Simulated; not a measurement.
# Hg, PBE: a self-consistent calculation at fixed positions

Program: an electronic-structure code (development build), plane waves with its own PAW datasets. The system is an isolated atom, molecule or cluster in a periodic box.

## Input

Lengths are in Å, energies in eV and positions fractional. Keys for the starting density, mixing and convergence are left out.

```yaml
crystal:
  lattice:
    - [8.08826, 0.0, 0.0]
    - [0.0, 5.82656, 0.0]
    - [0.0, 0.0, 7.845713]
  atoms:
    - { symbol: Hg, position: [0.83848, 0.164738, 0.092876] }
kpoints:
  mp_grid: { grid: [1, 1, 1], shift: [0.0, 0.0, 0.0] }
magnetization:
  spin_polarized: false
scf:
  occupations: { method: fermi_dirac }
  lower_state_search: "off"
hamiltonian:
  pseudopotentials: { kind: paw }
  xc: pbe
basis:
  ecutwfc: 420
```

## Result

- Free energy: -13813.3990 eV per cell, -13813.3990 eV per atom (its zero depends on the PAW datasets)
- Energy extrapolated to zero smearing: -13813.3990 eV per cell
- Valence electrons: 20
- k-points at the start of the run: 1
- Spin: not polarised

Electrons near each atom are the smooth valence density's integral over a sphere (radii in Å: Hg 1.40). The spheres may overlap, only waves up to 11 Å⁻¹ are summed, and the values aren't ionic charges.

| Atom | Electrons |
|---|---|
| Hg 1 | 18.46 |

Long-wave Fourier components of the smooth valence density, as its integral over the cell times exp(-iG·r), in electrons:

| h k l | d, Å | Re | Im |
|---|---|---|---|
| 1 0 0 | 8.088 | 9.81 | 15.8 |
| 0 0 1 | 7.846 | 15.5 | -10.2 |
| 0 1 0 | 5.827 | 8.89 | -15.0 |
| 1 0 1 | 5.632 | 15.7 | 7.23 |
| 1 0 -1 | 5.632 | -0.48 | 17.3 |
| 1 1 0 | 4.728 | 16.3 | -0.33 |
| 1 -1 0 | 4.728 | -7.52 | 14.5 |
| 0 1 1 | 4.678 | -0.78 | -16.2 |
| 0 1 -1 | 4.678 | 14.6 | -7.09 |
| 1 1 1 | 4.049 | 12.6 | -8.66 |
| 1 1 -1 | 4.049 | 12.9 | 8.15 |
| 1 -1 1 | 4.049 | 1.59 | 15.2 |
| 1 -1 -1 | 4.049 | -13.3 | 7.42 |
| 2 0 0 | 4.044 | -6.76 | 13.7 |

This state isn't known to be the ground state.
